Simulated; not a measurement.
# Mg2Si2Ce, PBE: a self-consistent calculation at fixed positions

Program: an electronic-structure code (development build), plane waves with its own PAW datasets. The cell is strained, with displaced atoms. It was generated, and needn't be a real material.

## Input

Lengths are in Å, energies in eV and positions fractional. Keys for the starting density, mixing and convergence are left out.

```yaml
crystal:
  lattice:
    - [4.174384, 0.010224, 0.012525]
    - [0.010224, 4.183133, -0.001566]
    - [0.01699, -0.002124, 5.706284]
  atoms:
    - { symbol: Mg, position: [0.996789, 0.497237, 0.491158] }
    - { symbol: Mg, position: [0.508998, 0.99523, 0.503423] }
    - { symbol: Si, position: [0.510974, 0.50949, 0.232815] }
    - { symbol: Si, position: [0.504662, 0.508098, 0.761281] }
    - { symbol: Ce, position: [0.995702, 0.993866, 0.003021] }
kpoints:
  mp_grid: { grid: [4, 4, 3], shift: [0.0, 0.0, 0.0] }
magnetization:
  spin_polarized: false
scf:
  occupations: { method: fermi_dirac }
  lower_state_search: "off"
hamiltonian:
  pseudopotentials: { kind: paw }
  xc: pbe
basis:
  ecutwfc: 420
```

## Result

- Free energy: -11696.3155 eV per cell, -2339.2631 eV per atom (its zero depends on the PAW datasets)
- Energy extrapolated to zero smearing: -11696.1978 eV per cell
- Valence electrons: 40
- k-points at the start of the run: 26
- Spin: not polarised

Electrons near each atom are the smooth valence density's integral over a sphere (radii in Å: Mg 1.40, Si 1.40, Ce 1.40). The spheres may overlap, only waves up to 11 Å⁻¹ are summed, and the values aren't ionic charges.

| Atom | Electrons |
|---|---|
| Mg 1 | 9.28 |
| Mg 2 | 9.28 |
| Si 3 | 3.40 |
| Si 4 | 3.39 |
| Ce 5 | 9.27 |

Long-wave Fourier components of the smooth valence density, as its integral over the cell times exp(-iG·r), in electrons:

| h k l | d, Å | Re | Im |
|---|---|---|---|
| 0 0 1 | 5.706 | -8.24 | -0.46 |
| 0 1 0 | 4.183 | 2.75 | 0.63 |
| 1 0 0 | 4.174 | 2.76 | 1.04 |
| 1 0 1 | 3.379 | 5.28 | -1.11 |
| 0 1 -1 | 3.375 | 5.19 | -0.34 |
| 0 1 1 | 3.372 | 5.20 | 0.60 |
| 1 0 -1 | 3.360 | 5.11 | 0.27 |
| 1 1 0 | 2.962 | -7.69 | -0.01 |
| 1 -1 0 | 2.948 | -7.69 | 0.55 |
| 0 0 2 | 2.853 | 16.0 | 0.24 |
| 1 1 1 | 2.633 | 16.9 | 0.46 |
| 1 1 -1 | 2.625 | 16.9 | 0.13 |
| 1 -1 1 | 2.624 | 16.8 | -0.43 |
| 1 -1 -1 | 2.614 | 16.8 | -0.76 |

This state isn't known to be the ground state.
